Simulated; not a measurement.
# DyMn2Ge2, PBE: a self-consistent calculation at fixed positions

Program: an electronic-structure code (development build), plane waves with its own PAW datasets. The cell is a known structure type with other elements put in, then strained and with its atoms displaced. It was generated, and needn't be a real material.

## Input

Lengths are in Å, energies in eV and positions fractional. Keys for the starting density, mixing and convergence are left out.

```yaml
crystal:
  lattice:
    - [-0.059734, 3.977177, -0.102122]
    - [3.966504, -0.059734, -0.023025]
    - [1.984114, 2.095014, -5.217714]
  atoms:
    - { symbol: Dy, position: [0.03806, 0.021184, 0.987188] }
    - { symbol: Mn, position: [0.752763, 0.312142, 0.47381] }
    - { symbol: Mn, position: [0.254144, 0.734617, 0.508571] }
    - { symbol: Ge, position: [0.370381, 0.382997, 0.250814] }
    - { symbol: Ge, position: [0.627267, 0.62963, 0.743941] }
kpoints:
  mp_grid: { grid: [5, 5, 4], shift: [0.5, 0.5, 0.5] }
magnetization:
  spin_polarized: false
scf:
  occupations: { method: fermi_dirac }
  lower_state_search: "off"
hamiltonian:
  pseudopotentials: { kind: paw }
  xc: pbe
basis:
  ecutwfc: 420
```

## Result

- Free energy: -26990.6607 eV per cell, -5398.1321 eV per atom (its zero depends on the PAW datasets)
- Energy extrapolated to zero smearing: -26990.1971 eV per cell
- Valence electrons: 78
- k-points at the start of the run: 50
- Spin: not polarised

Electrons near each atom are the smooth valence density's integral over a sphere (radii in Å: Dy 1.40, Mn 1.40, Ge 1.40). The spheres may overlap, only waves up to 11 Å⁻¹ are summed, and the values aren't ionic charges.

| Atom | Electrons |
|---|---|
| Dy 1 | 17.94 |
| Mn 2 | 14.91 |
| Mn 3 | 14.87 |
| Ge 4 | 13.52 |
| Ge 5 | 13.50 |

Long-wave Fourier components of the smooth valence density, as its integral over the cell times exp(-iG·r), in electrons:

| h k l | d, Å | Re | Im |
|---|---|---|---|
| 0 0 1 | 5.150 | -10.0 | -0.11 |
| 1 0 1 | 3.773 | 1.74 | -2.61 |
| 0 1 1 | 3.716 | 2.82 | -0.71 |
| 0 1 0 | 3.684 | -6.70 | -0.48 |
| 1 0 0 | 3.642 | -0.97 | -3.53 |
| 1 -1 0 | 2.850 | 11.5 | -2.87 |
| 1 1 1 | 2.764 | 10.4 | -1.49 |
| 1 0 2 | 2.667 | 20.3 | -0.76 |
| 0 1 2 | 2.612 | 24.1 | 0.24 |
| 0 1 -1 | 2.579 | 30.0 | -4.40 |
| 0 0 2 | 2.575 | 11.5 | 3.24 |
| 1 0 -1 | 2.533 | 21.4 | -3.44 |
| 1 -1 1 | 2.524 | 28.2 | 2.84 |
| 1 1 2 | 2.483 | 28.2 | -3.34 |

This state isn't known to be the ground state.
